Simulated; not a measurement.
# Zn6Br2Sn4, PBEsol: a self-consistent calculation at fixed positions

Program: an electronic-structure code (development build), plane waves with its own PAW datasets. The cell is a known structure type with other elements put in, at an estimated volume. It was generated, and needn't be a real material.

## Input

Lengths are in Å, energies in eV and positions fractional. Keys for the starting density, mixing and convergence are left out.

```yaml
crystal:
  lattice:
    - [0.0, 4.431095, 0.0]
    - [6.843817, -2.215548, 0.0]
    - [0.0, 0.0, -9.468412]
  atoms:
    - { symbol: Zn, position: [0.2085, 0.417, 0.462] }
    - { symbol: Zn, position: [0.7915, 0.583, 0.962] }
    - { symbol: Zn, position: [0.2085, 0.417, 0.038] }
    - { symbol: Zn, position: [0.7915, 0.583, 0.538] }
    - { symbol: Br, position: [0.0167, 0.0334, 0.75] }
    - { symbol: Br, position: [0.9833, 0.9666, 0.25] }
    - { symbol: Zn, position: [0.2887, 0.5774, 0.75] }
    - { symbol: Zn, position: [0.7113, 0.4226, 0.25] }
    - { symbol: Sn, position: [0.362, 0.724, 0.5641] }
    - { symbol: Sn, position: [0.638, 0.276, 0.0641] }
    - { symbol: Sn, position: [0.362, 0.724, 0.9359] }
    - { symbol: Sn, position: [0.638, 0.276, 0.4359] }
kpoints:
  mp_grid: { grid: [4, 3, 2], shift: [0.5, 0.0, 0.5] }
magnetization:
  spin_polarized: false
scf:
  occupations: { method: fermi_dirac, width: 0.0789 }
  lower_state_search: "off"
hamiltonian:
  pseudopotentials: { kind: paw }
  xc: pbesol
total_charge: 1
basis:
  ecutwfc: 420
```

## Result

- Free energy: -48948.9373 eV per cell, -4079.0781 eV per atom (its zero depends on the PAW datasets)
- Energy extrapolated to zero smearing: -48948.8900 eV per cell
- Valence electrons: 141
- k-points at the start of the run: 6
- Spin: not polarised

Electrons near each atom are the smooth valence density's integral over a sphere (radii in Å: Zn 1.40, Br 1.40, Sn 1.40). The spheres may overlap, only waves up to 11 Å⁻¹ are summed, and the values aren't ionic charges.

| Atom | Electrons |
|---|---|
| Zn 1 | 11.67 |
| Zn 2 | 11.67 |
| Zn 3 | 11.67 |
| Zn 4 | 11.67 |
| Br 5 | 5.88 |
| Br 6 | 5.88 |
| Zn 7 | 12.31 |
| Zn 8 | 12.31 |
| Sn 9 | 12.81 |
| Sn 10 | 12.81 |
| Sn 11 | 12.81 |
| Sn 12 | 12.81 |

Long-wave Fourier components of the smooth valence density, as its integral over the cell times exp(-iG·r), in electrons:

| h k l | d, Å | Re | Im |
|---|---|---|---|
| 0 1 0 | 6.844 | -53.8 | 0.00 |
| 0 1 1 | 5.547 | -30.4 | 0.00 |
| 0 1 -1 | 5.547 | 30.4 | 0.00 |
| 0 0 2 | 4.734 | 35.9 | 0.00 |
| 1 0 0 | 4.216 | -12.2 | 0.00 |
| 1 -1 0 | 4.216 | -12.2 | 0.00 |
| 0 1 2 | 3.893 | -25.2 | 0.00 |
| 0 1 -2 | 3.893 | -25.2 | 0.00 |
| 1 0 1 | 3.851 | 22.3 | 0.00 |
| 1 0 -1 | 3.851 | -22.3 | 0.00 |
| 1 -1 1 | 3.851 | -22.3 | 0.00 |
| 1 -1 -1 | 3.851 | 22.3 | 0.00 |
| 0 2 0 | 3.422 | 0.51 | 0.00 |
| 0 2 1 | 3.218 | 28.8 | 0.00 |

This state isn't known to be the ground state.
